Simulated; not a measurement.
# S2Au2Si2, a composed functional: a self-consistent calculation at fixed positions

Program: an electronic-structure code (development build), plane waves with its own PAW datasets. The cell is a known structure type with other elements put in, at an estimated volume. It was generated, and needn't be a real material.

## Input

Lengths are in Å, energies in eV and positions fractional. Keys for the starting density, mixing and convergence are left out.

```yaml
crystal:
  lattice:
    - [4.213765, 0.0, 0.0]
    - [-2.106882, 3.649228, 0.0]
    - [0.0, 0.0, 6.80585]
  atoms:
    - { symbol: S, position: [0.0, 0.0, 0.5] }
    - { symbol: Au, position: [0.6667, 0.3333, 0.2158] }
    - { symbol: Au, position: [0.6666, 0.3333, 0.7842] }
    - { symbol: S, position: [0.0, 0.0, 0.0] }
    - { symbol: Si, position: [0.3333, 0.6667, 0.297] }
    - { symbol: Si, position: [0.3334, 0.6667, 0.703] }
kpoints:
  mp_grid: { grid: [5, 5, 3], shift: [0.0, 0.0, 0.5] }
magnetization:
  spin_polarized: false
scf:
  occupations: { method: fermi_dirac }
  lower_state_search: "off"
hamiltonian:
  pseudopotentials: { kind: paw }
  xc: { exchange: pbe, correlation: vwn5 }
basis:
  ecutwfc: 420
```

## Result

- Free energy: -29621.1535 eV per cell, -4936.8589 eV per atom (its zero depends on the PAW datasets)
- Energy extrapolated to zero smearing: -29621.1143 eV per cell
- Valence electrons: 58
- k-points at the start of the run: 24
- Spin: not polarised

Electrons near each atom are the smooth valence density's integral over a sphere (radii in Å: S 1.32, Au 1.40, Si 1.40). The spheres may overlap, only waves up to 11 Å⁻¹ are summed, and the values aren't ionic charges.

| Atom | Electrons |
|---|---|
| S 1 | 5.23 |
| Au 2 | 17.97 |
| Au 3 | 17.97 |
| S 4 | 5.20 |
| Si 5 | 3.26 |
| Si 6 | 3.26 |

Long-wave Fourier components of the smooth valence density, as its integral over the cell times exp(-iG·r), in electrons:

| h k l | d, Å | Re | Im |
|---|---|---|---|
| 0 0 1 | 6.806 | 5.47 | 0.00 |
| 0 1 0 | 3.649 | -8.23 | -20.7 |
| 1 0 0 | 3.649 | -8.24 | 20.7 |
| 1 -1 0 | 3.649 | -8.24 | -20.7 |
| 0 0 2 | 3.403 | -19.6 | 0.00 |
| 0 1 1 | 3.216 | -2.26 | -5.20 |
| 0 1 -1 | 3.216 | -2.26 | -5.20 |
| 1 0 1 | 3.216 | -2.25 | 5.20 |
| 1 0 -1 | 3.216 | -2.26 | 5.21 |
| 1 -1 1 | 3.216 | -2.25 | -5.20 |
| 1 -1 -1 | 3.216 | -2.26 | -5.21 |
| 0 1 2 | 2.489 | 12.7 | 14.5 |
| 0 1 -2 | 2.489 | 12.7 | 14.5 |
| 1 0 2 | 2.489 | 12.7 | -14.5 |

This state isn't known to be the ground state.
